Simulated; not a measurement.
# Pr4Hf2, r2SCAN: a self-consistent calculation at fixed positions

Program: an electronic-structure code (development build), plane waves with its own PAW datasets. The cell is a known structure type with other elements put in, at an estimated volume. It was generated, and needn't be a real material.

## Input

Lengths are in Å, energies in eV and positions fractional. Keys for the starting density, mixing and convergence are left out.

```yaml
crystal:
  lattice:
    - [0.0, 4.441252, 4.441252]
    - [4.441252, 0.0, 4.441252]
    - [4.441252, 4.441252, 0.0]
  atoms:
    - { symbol: Pr, position: [0.625, 0.625, 0.625] }
    - { symbol: Pr, position: [0.125, 0.625, 0.625] }
    - { symbol: Pr, position: [0.625, 0.625, 0.125] }
    - { symbol: Pr, position: [0.625, 0.125, 0.625] }
    - { symbol: Hf, position: [0.0, 0.0, 0.0] }
    - { symbol: Hf, position: [0.25, 0.25, 0.25] }
kpoints:
  mp_grid: { grid: [4, 4, 4], shift: [0.0, 0.0, 0.0] }
magnetization:
  spin_polarized: false
scf:
  occupations: { method: fermi_dirac, width: 0.0459 }
  lower_state_search: standard
hamiltonian:
  pseudopotentials: { kind: paw }
  xc: r2scan
basis:
  ecutwfc: 500
```

## Result

- Free energy: -59253.8453 eV per cell, -9875.6409 eV per atom (its zero depends on the PAW datasets)
- Energy extrapolated to zero smearing: -59253.7745 eV per cell
- Valence electrons: 104
- k-points at the start of the run: 8
- Spin: not polarised

Electrons near each atom are the smooth valence density's integral over a sphere (radii in Å: Pr 1.40, Hf 1.40). The spheres may overlap, only waves up to 11 Å⁻¹ are summed, and the values aren't ionic charges.

| Atom | Electrons |
|---|---|
| Pr 1 | 10.64 |
| Pr 2 | 10.64 |
| Pr 3 | 10.64 |
| Pr 4 | 10.64 |
| Hf 5 | 23.58 |
| Hf 6 | 23.58 |

Long-wave Fourier components of the smooth valence density, as its integral over the cell times exp(-iG·r), in electrons:

| h k l | d, Å | Re | Im |
|---|---|---|---|
| 0 0 1 | 5.128 | 8.78 | -8.78 |
| 0 1 0 | 5.128 | 8.78 | -8.78 |
| 1 0 0 | 5.128 | 8.78 | -8.78 |
| 1 1 1 | 5.128 | 8.78 | 8.78 |
| 0 1 -1 | 3.140 | 35.7 | 0.00 |
| 1 0 -1 | 3.140 | 35.7 | 0.00 |
| 1 1 2 | 3.140 | 35.7 | 0.00 |
| 1 2 1 | 3.140 | 35.7 | 0.00 |
| 1 -1 0 | 3.140 | 35.7 | 0.00 |
| 2 1 1 | 3.140 | 35.7 | 0.00 |
| 1 1 -1 | 2.678 | 22.3 | -22.3 |
| 1 2 0 | 2.678 | 22.3 | 22.3 |
| 2 1 0 | 2.678 | 22.3 | 22.3 |
| 2 2 1 | 2.678 | 22.3 | -22.3 |

This state isn't known to be the ground state.
